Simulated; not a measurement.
# Cu4Dy4Mg2, a composed functional: a self-consistent calculation at fixed positions

Program: an electronic-structure code (development build), plane waves with its own PAW datasets. The cell is a known structure type with other elements put in, at an estimated volume. It was generated, and needn't be a real material.

## Input

Lengths are in Å, energies in eV and positions fractional. Keys for the starting density, mixing and convergence are left out.

```yaml
crystal:
  lattice:
    - [7.600831, 0.0, 0.0]
    - [0.0, 7.600831, 0.0]
    - [0.0, 0.0, 3.750511]
  atoms:
    - { symbol: Cu, position: [0.3783, 0.8783, 0.0] }
    - { symbol: Cu, position: [0.1217, 0.3783, 0.0] }
    - { symbol: Cu, position: [0.6217, 0.1217, 0.0] }
    - { symbol: Cu, position: [0.8783, 0.6217, 0.0] }
    - { symbol: Dy, position: [0.17225, 0.67225, 0.5] }
    - { symbol: Dy, position: [0.32775, 0.17225, 0.5] }
    - { symbol: Dy, position: [0.82775, 0.32775, 0.5] }
    - { symbol: Dy, position: [0.67225, 0.82775, 0.5] }
    - { symbol: Mg, position: [0.0, 0.0, 0.0] }
    - { symbol: Mg, position: [0.5, 0.5, 0.0] }
kpoints:
  mp_grid: { grid: [3, 3, 5], shift: [0.5, 0.5, 0.0] }
magnetization:
  spin_polarized: false
scf:
  occupations: { method: fermi_dirac }
  lower_state_search: standard
hamiltonian:
  pseudopotentials: { kind: paw }
  xc: { exchange: r2scan, correlation: pbesol }
basis:
  ecutwfc: 500
```

## Result

- Free energy: -72900.9942 eV per cell, -7290.0994 eV per atom (its zero depends on the PAW datasets)
- Energy extrapolated to zero smearing: -72900.3543 eV per cell
- Valence electrons: 176
- k-points at the start of the run: 9
- Spin: not polarised

Electrons near each atom are the smooth valence density's integral over a sphere (radii in Å: Cu 1.40, Dy 1.40, Mg 1.40). The spheres may overlap, only waves up to 11 Å⁻¹ are summed, and the values aren't ionic charges.

| Atom | Electrons |
|---|---|
| Cu 1 | 18.59 |
| Cu 2 | 18.59 |
| Cu 3 | 18.59 |
| Cu 4 | 18.59 |
| Dy 5 | 17.78 |
| Dy 6 | 17.78 |
| Dy 7 | 17.78 |
| Dy 8 | 17.78 |
| Mg 9 | 8.98 |
| Mg 10 | 8.98 |

Long-wave Fourier components of the smooth valence density, as its integral over the cell times exp(-iG·r), in electrons:

| h k l | d, Å | Re | Im |
|---|---|---|---|
| 1 1 0 | 5.375 | -33.5 | 0.00 |
| 1 -1 0 | 5.375 | -33.5 | 0.00 |
| 0 2 0 | 3.800 | -14.3 | 0.00 |
| 2 0 0 | 3.800 | -14.3 | 0.00 |
| 0 0 1 | 3.751 | 21.6 | 0.00 |
| 1 2 0 | 3.399 | 2.57 | 0.00 |
| 1 -2 0 | 3.399 | -2.57 | 0.00 |
| 2 1 0 | 3.399 | -2.57 | 0.00 |
| 2 -1 0 | 3.399 | 2.57 | 0.00 |
| 1 1 1 | 3.076 | -5.08 | 0.00 |
| 1 1 -1 | 3.076 | -5.08 | 0.00 |
| 1 -1 1 | 3.076 | -5.08 | 0.00 |
| 1 -1 -1 | 3.076 | -5.08 | 0.00 |
| 2 2 0 | 2.687 | 28.0 | 0.00 |

This state isn't known to be the ground state.
